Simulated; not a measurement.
# Ge2Rh2La2, a composed functional: a self-consistent calculation at fixed positions

Program: an electronic-structure code (development build), plane waves with its own PAW datasets. The cell is a known structure type with other elements put in, at an estimated volume. It was generated, and needn't be a real material.

## Input

Lengths are in Å, energies in eV and positions fractional. Keys for the starting density, mixing and convergence are left out.

```yaml
crystal:
  lattice:
    - [0.0, 4.173129, 0.0]
    - [4.173129, 0.0, 0.0]
    - [2.086565, 2.086565, -7.450237]
  atoms:
    - { symbol: Ge, position: [0.0, 0.0, 0.0] }
    - { symbol: Ge, position: [0.75, 0.25, 0.5] }
    - { symbol: Rh, position: [0.16511, 0.16511, 0.66978] }
    - { symbol: Rh, position: [0.91511, 0.41511, 0.16978] }
    - { symbol: La, position: [0.5808, 0.5808, 0.8384] }
    - { symbol: La, position: [0.3308, 0.8308, 0.3384] }
kpoints:
  mp_grid: { grid: [5, 5, 3], shift: [0.0, 0.0, 0.5] }
magnetization:
  spin_polarized: false
scf:
  occupations: { method: fermi_dirac, width: 0.0749 }
  lower_state_search: "off"
hamiltonian:
  pseudopotentials: { kind: paw }
  xc: { exchange: pbe, correlation: pbe }
basis:
  ecutwfc: 420
```

## Result

- Free energy: -33901.0850 eV per cell, -5650.1808 eV per atom (its zero depends on the PAW datasets)
- Energy extrapolated to zero smearing: -33901.0389 eV per cell
- Valence electrons: 84
- k-points at the start of the run: 24
- Spin: not polarised

Electrons near each atom are the smooth valence density's integral over a sphere (radii in Å: Ge 1.40, Rh 1.40, La 1.40). The spheres may overlap, only waves up to 11 Å⁻¹ are summed, and the values aren't ionic charges.

| Atom | Electrons |
|---|---|
| Ge 1 | 13.34 |
| Ge 2 | 13.34 |
| Rh 3 | 16.46 |
| Rh 4 | 16.46 |
| La 5 | 8.25 |
| La 6 | 8.25 |

Long-wave Fourier components of the smooth valence density, as the integral over the cell of the density times exp(-iG·r), in electrons:

| h k l | d, Å | Re | Im |
|---|---|---|---|
| 0 1 1 | 4.019 | 4.25 | 20.9 |
| 1 0 1 | 4.019 | 20.9 | -4.25 |
| 0 1 0 | 4.019 | 4.25 | -20.9 |
| 1 0 0 | 4.019 | 20.9 | 4.25 |
| 0 0 2 | 3.725 | 3.40 | -11.3 |
| 0 1 2 | 3.195 | -5.59 | -2.61 |
| 1 0 2 | 3.195 | 2.61 | -5.59 |
| 0 1 -1 | 3.195 | -5.59 | 2.61 |
| 1 0 -1 | 3.195 | 2.61 | 5.59 |
| 1 -1 1 | 2.744 | 12.3 | 23.0 |
| 1 -1 -1 | 2.744 | 12.3 | -23.0 |
| 1 1 0 | 2.744 | 12.4 | -23.0 |
| 1 1 2 | 2.744 | 12.4 | 23.0 |
| 0 1 3 | 2.425 | 23.6 | 5.39 |

This state isn't known to be the ground state.
